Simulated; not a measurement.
# H8Cl2N4Ti, PBE: a self-consistent calculation at fixed positions

Program: an electronic-structure code (development build), plane waves with its own PAW datasets. The cell is a known structure type with other elements put in, then strained and with its atoms displaced. It was generated, and needn't be a real material.

## Input

Lengths are in Å, energies in eV and positions fractional. Keys for the starting density, mixing and convergence are left out.

```yaml
crystal:
  lattice:
    - [4.525988, 3.87463, 0.238667]
    - [4.471424, -3.812695, 0.027207]
    - [0.989009, -0.098625, -3.99434]
  atoms:
    - { symbol: H, position: [0.32423, 0.997134, 0.465168] }
    - { symbol: H, position: [0.999861, 0.67354, 0.542413] }
    - { symbol: H, position: [0.679857, 0.000222, 0.532738] }
    - { symbol: H, position: [0.002026, 0.334248, 0.466717] }
    - { symbol: Cl, position: [0.292705, 0.287959, 0.999937] }
    - { symbol: Cl, position: [0.710608, 0.723065, 0.998454] }
    - { symbol: "N", position: [0.236296, 0.856997, 0.61593] }
    - { symbol: "N", position: [0.144815, 0.761565, 0.378423] }
    - { symbol: "N", position: [0.763597, 0.143352, 0.378278] }
    - { symbol: "N", position: [0.854546, 0.239088, 0.62031] }
    - { symbol: H, position: [0.378593, 0.729805, 0.660388] }
    - { symbol: H, position: [0.267414, 0.609725, 0.33586] }
    - { symbol: H, position: [0.619476, 0.262033, 0.331092] }
    - { symbol: H, position: [0.734564, 0.383745, 0.670767] }
    - { symbol: Ti, position: [0.004256, 0.001708, 0.993147] }
kpoints:
  mp_grid: { grid: [3, 3, 5], shift: [0.0, 0.5, 0.0] }
magnetization:
  spin_polarized: false
scf:
  occupations: { method: fermi_dirac }
  lower_state_search: "off"
hamiltonian:
  pseudopotentials: { kind: paw }
  xc: pbe
basis:
  ecutwfc: 420
```

## Result

- Free energy: -6325.8046 eV per cell, -421.7203 eV per atom (its zero depends on the PAW datasets)
- Energy extrapolated to zero smearing: -6325.6721 eV per cell
- Valence electrons: 54
- k-points at the start of the run: 23
- Spin: not polarised

Electrons near each atom are the smooth valence density's integral over a sphere (radii in Å: H 0.66, Cl 1.28, N 1.02, Ti 1.40). The spheres may overlap, only waves up to 11 Å⁻¹ are summed, and the values aren't ionic charges.

| Atom | Electrons |
|---|---|
| H 1 | 0.85 |
| H 2 | 0.76 |
| H 3 | 0.84 |
| H 4 | 0.74 |
| Cl 5 | 6.22 |
| Cl 6 | 6.22 |
| N 7 | 5.50 |
| N 8 | 5.44 |
| N 9 | 5.48 |
| N 10 | 5.43 |
| H 11 | 0.92 |
| H 12 | 0.85 |
| H 13 | 0.94 |
| H 14 | 0.90 |
| Ti 15 | 11.22 |

Long-wave Fourier components of the smooth valence density, as its integral over the cell times exp(-iG·r), in electrons:

| h k l | d, Å | Re | Im |
|---|---|---|---|
| 1 0 0 | 5.860 | 13.1 | -0.23 |
| 0 1 0 | 5.712 | 13.5 | -0.02 |
| 1 1 0 | 4.398 | 14.6 | 0.15 |
| 0 0 1 | 4.018 | 2.96 | 0.32 |
| 1 -1 0 | 3.839 | 3.51 | 0.10 |
| 0 1 1 | 3.601 | 3.13 | 0.12 |
| 1 0 1 | 3.481 | 2.51 | 0.29 |
| 1 1 1 | 3.340 | -1.27 | 0.30 |
| 1 0 -1 | 3.168 | 1.64 | -0.43 |
| 0 1 -1 | 3.042 | 1.96 | -0.34 |
| 2 0 0 | 2.930 | -7.52 | -0.24 |
| 0 2 0 | 2.856 | -7.19 | 0.29 |
| 1 -1 -1 | 2.853 | 21.9 | -0.34 |
| 2 1 0 | 2.763 | 12.4 | -0.66 |

This state isn't known to be the ground state.
